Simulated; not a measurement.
# Mg2Sb4Se4, HSE06: a self-consistent calculation at fixed positions

Program: an electronic-structure code (development build), plane waves with its own PAW datasets. The cell is a known structure type with other elements put in, then strained and with its atoms displaced. It was generated, and needn't be a real material.

## Input

Lengths are in Å, energies in eV and positions fractional. Keys for the starting density, mixing and convergence are left out.

```yaml
crystal:
  lattice:
    - [8.081019, 0.022401, 0.144061]
    - [0.022401, 7.859764, 0.149418]
    - [0.071892, 0.074566, 4.033274]
  atoms:
    - { symbol: Mg, position: [0.000952, 0.977291, 0.052519] }
    - { symbol: Mg, position: [0.529774, 0.539166, 0.983601] }
    - { symbol: Sb, position: [0.38526, 0.8313, 0.037003] }
    - { symbol: Sb, position: [0.120187, 0.384456, 0.916052] }
    - { symbol: Sb, position: [0.645846, 0.122206, 0.026372] }
    - { symbol: Sb, position: [0.91069, 0.615409, 0.988922] }
    - { symbol: Se, position: [0.171077, 0.678217, 0.532013] }
    - { symbol: Se, position: [0.358338, 0.159079, 0.485234] }
    - { symbol: Se, position: [0.811141, 0.342513, 0.459129] }
    - { symbol: Se, position: [0.653483, 0.794081, 0.49754] }
kpoints:
  mp_grid: { grid: [1, 1, 3], shift: [0, 0, 0] }
magnetization:
  spin_polarized: false
scf:
  occupations: { method: fermi_dirac }
hamiltonian:
  pseudopotentials: { kind: paw }
  xc: hse06
basis:
  ecutwfc: 420
```

## Result

The hybrid ran on the mesh above. Its free energy and density were then corrected to a 3×3×5 mesh, by adding the change that a PBE run showed between the two meshes.

- Free energy: -51683.1183 eV per cell, -5168.3118 eV per atom (its zero depends on the PAW datasets)
- Valence electrons: 144
- k-points at the start of the run: 2
- Spin: not polarised

Electrons near each atom are the smooth valence density's integral over a sphere (radii in Å: Mg 1.40, Sb 1.40, Se 1.40). The spheres may overlap, only waves up to 11 Å⁻¹ are summed, and the values aren't ionic charges.

| Atom | Electrons |
|---|---|
| Mg 1 | 8.67 |
| Mg 2 | 8.80 |
| Sb 3 | 12.99 |
| Sb 4 | 13.06 |
| Sb 5 | 12.85 |
| Sb 6 | 13.18 |
| Se 7 | 14.99 |
| Se 8 | 14.80 |
| Se 9 | 14.88 |
| Se 10 | 14.91 |

Long-wave Fourier components of the smooth valence density, as its integral over the cell times exp(-iG·r), in electrons:

| h k l | d, Å | Re | Im |
|---|---|---|---|
| 1 0 0 | 8.077 | -2.18 | 2.77 |
| 0 1 0 | 7.856 | -6.28 | 8.75 |
| 1 1 0 | 5.644 | -15.7 | -3.08 |
| 1 -1 0 | 5.618 | -26.1 | -0.21 |
| 2 0 0 | 4.038 | -4.17 | -4.88 |
| 0 0 1 | 4.029 | 6.59 | -1.88 |
| 0 2 0 | 3.928 | -17.2 | -6.29 |
| 1 0 1 | 3.658 | 12.8 | 5.82 |
| 0 1 1 | 3.641 | -2.10 | -6.69 |
| 2 1 0 | 3.599 | 10.3 | 12.0 |
| 2 -1 0 | 3.585 | -8.68 | -3.28 |
| 1 0 -1 | 3.555 | -1.18 | -3.45 |
| 1 2 0 | 3.539 | 4.01 | 9.46 |
| 0 1 -1 | 3.532 | 1.00 | 12.8 |

This state isn't known to be the ground state.
